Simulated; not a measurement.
# La2Ti2O6, PBE +U: a self-consistent calculation at fixed positions

Program: an electronic-structure code (development build), plane waves with its own PAW datasets. The cell is a known structure type with other elements put in, at an estimated volume. It was generated, and needn't be a real material.

## Input

Lengths are in Å, energies in eV and positions fractional. Keys for the starting density, mixing and convergence are left out.

```yaml
crystal:
  lattice:
    - [2.74627502, 1.58556274, 4.39840016]
    - [-2.74627502, 1.58556274, 4.39840016]
    - [0.0, -3.17112547, 4.39840016]
  atoms:
    - { symbol: La, position: [0.25, 0.25, 0.25] }
    - { symbol: La, position: [0.75, 0.75, 0.75] }
    - { symbol: Ti, position: [0.0, 0.0, 0.0] }
    - { symbol: Ti, position: [0.5, 0.5, 0.5] }
    - { symbol: O, position: [0.7968, 0.7032, 0.25] }
    - { symbol: O, position: [0.25, 0.7968, 0.7032] }
    - { symbol: O, position: [0.7032, 0.25, 0.7968] }
    - { symbol: O, position: [0.2032, 0.2968, 0.75] }
    - { symbol: O, position: [0.75, 0.2032, 0.2968] }
    - { symbol: O, position: [0.2968, 0.75, 0.2032] }
kpoints:
  mp_grid: { grid: [4, 4, 4], shift: [0.0, 0.0, 0.0] }
magnetization:
  spin_polarized: true
scf:
  occupations: { method: gaussian, width: 0.0298 }
hamiltonian:
  pseudopotentials: { kind: paw }
  xc: pbe
  hubbard:
    projectors: all-electron-ortho-atomic
    sites: [{ species: Ti, l: d, u_eff: 1.19 }]
basis:
  ecutwfc: 420
```

## Result

- Free energy: -20918.5397 eV per cell, -2091.8540 eV per atom (its zero depends on the PAW datasets)
- Energy extrapolated to zero smearing: -20918.5393 eV per cell
- Valence electrons: 82
- k-points at the start of the run: 13
- Spin: collinear
- Total spin moment of the cell: about 0.0 μB

Electrons near each atom are the smooth valence density's integral over a sphere (radii in Å: La 1.40, Ti 1.40, O 0.95). The spheres may overlap, only waves up to 11 Å⁻¹ are summed, and the values aren't ionic charges. The spin moments are the program's own, from other spheres that don't overlap.

| Atom | Electrons | Spin moment, μB |
|---|---|---|
| La 1 | 8.25 | 0.00 |
| La 2 | 8.25 | 0.00 |
| Ti 3 | 12.33 | 0.01 |
| Ti 4 | 12.33 | 0.01 |
| O 5 | 5.79 | 0.00 |
| O 6 | 5.79 | 0.00 |
| O 7 | 5.79 | 0.00 |
| O 8 | 5.79 | 0.00 |
| O 9 | 5.79 | 0.00 |
| O 10 | 5.79 | 0.00 |

Long-wave Fourier components of the smooth valence density, as the integral over the cell of the density times exp(-iG·r), in electrons:

| h k l | d, Å | Re | Im |
|---|---|---|---|
| 0 1 1 | 3.858 | 15.1 | 0.00 |
| 1 0 1 | 3.858 | 15.1 | 0.00 |
| 1 1 0 | 3.858 | 15.1 | 0.00 |
| 0 1 -1 | 2.746 | 11.2 | 0.00 |
| 1 0 -1 | 2.746 | 11.2 | 0.00 |
| 1 -1 0 | 2.746 | 11.2 | 0.00 |
| 1 1 2 | 2.711 | 12.4 | 0.00 |
| 1 2 1 | 2.711 | 12.4 | 0.00 |
| 2 1 1 | 2.711 | 12.4 | 0.00 |
| 0 1 2 | 2.329 | 8.38 | 0.00 |
| 0 2 1 | 2.329 | -8.38 | 0.00 |
| 1 0 2 | 2.329 | -8.38 | 0.00 |
| 2 0 1 | 2.329 | 8.38 | 0.00 |
| 1 2 0 | 2.329 | 8.38 | 0.00 |

This state isn't known to be the ground state.
